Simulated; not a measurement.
# Cu2Sc2O4, r2SCAN +U: a self-consistent calculation at fixed positions

Program: an electronic-structure code (development build), plane waves with its own PAW datasets. The cell matches entry 4000157 of the Crystallography Open Database, at 1.030 times its volume per atom.

## Input

Lengths are in Å, energies in eV and positions fractional. Keys for the starting density, mixing and convergence are left out.

```yaml
crystal:
  lattice:
    - [3.24816428, 0.0, 0.0]
    - [-1.62408214, 2.8129953, 0.0]
    - [0.0, 0.0, 11.52203037]
  atoms:
    - { symbol: Cu, position: [0.3333, 0.6667, 0.25] }
    - { symbol: Cu, position: [0.6666, 0.3333, 0.75] }
    - { symbol: Sc, position: [0.0, 0.0, 0.0] }
    - { symbol: Sc, position: [0.0, 0.0, 0.5] }
    - { symbol: O, position: [0.3333, 0.6667, 0.08941] }
    - { symbol: O, position: [0.6666, 0.3333, 0.58941] }
    - { symbol: O, position: [0.3333, 0.6667, 0.41059] }
    - { symbol: O, position: [0.6667, 0.3334, 0.91059] }
kpoints:
  mp_grid: { grid: [6, 6, 2], shift: [0.0, 0.0, 0.5] }
magnetization:
  spin_polarized: true
scf:
  occupations: { method: fermi_dirac, width: 0.0361 }
hamiltonian:
  pseudopotentials: { kind: paw }
  xc: r2scan
  hubbard:
    projectors: all-electron-ortho-atomic
    sites: [{ species: Cu, l: d, u_eff: 5.75 }]
total_charge: 1
basis:
  ecutwfc: 500
```

## Result

- Free energy: -19834.8695 eV per cell, -2479.3587 eV per atom (its zero depends on the PAW datasets)
- Energy extrapolated to zero smearing: -19834.8676 eV per cell
- Valence electrons: 83
- k-points at the start of the run: 36
- Spin: collinear
- Total spin moment of the cell: about 1.0 μB

Electrons near each atom are the smooth valence density's integral over a sphere (radii in Å: Cu 1.40, Sc 1.40, O 0.95). The spheres may overlap, only waves up to 11 Å⁻¹ are summed, and the values aren't ionic charges. The spin moments are the program's own, from other spheres that don't overlap.

| Atom | Electrons | Spin moment, μB |
|---|---|---|
| Cu 1 | 18.71 | 0.44 |
| Cu 2 | 18.71 | 0.44 |
| Sc 3 | 9.73 | 0.00 |
| Sc 4 | 9.73 | 0.00 |
| O 5 | 5.75 | 0.02 |
| O 6 | 5.75 | 0.02 |
| O 7 | 5.75 | 0.02 |
| O 8 | 5.75 | 0.02 |

Long-wave Fourier components of the smooth valence density, as its integral over the cell times exp(-iG·r), in electrons:

| h k l | d, Å | Re | Im |
|---|---|---|---|
| 0 0 2 | 5.761 | -6.87 | 0.00 |
| 0 0 4 | 2.881 | 29.4 | 0.00 |
| 0 1 0 | 2.813 | -11.0 | 0.00 |
| 1 0 0 | 2.813 | -11.0 | -0.01 |
| 1 -1 0 | 2.813 | -11.0 | -0.01 |
| 0 1 1 | 2.733 | 31.8 | 0.00 |
| 0 1 -1 | 2.733 | -31.8 | 0.00 |
| 1 0 1 | 2.733 | -31.8 | -0.01 |
| 1 0 -1 | 2.733 | 31.8 | 0.01 |
| 1 -1 1 | 2.733 | 31.8 | 0.01 |
| 1 -1 -1 | 2.733 | -31.8 | -0.01 |
| 0 1 2 | 2.528 | 20.6 | 0.00 |
| 0 1 -2 | 2.528 | 20.6 | 0.00 |
| 1 0 2 | 2.528 | 20.6 | 0.01 |

This state isn't known to be the ground state.
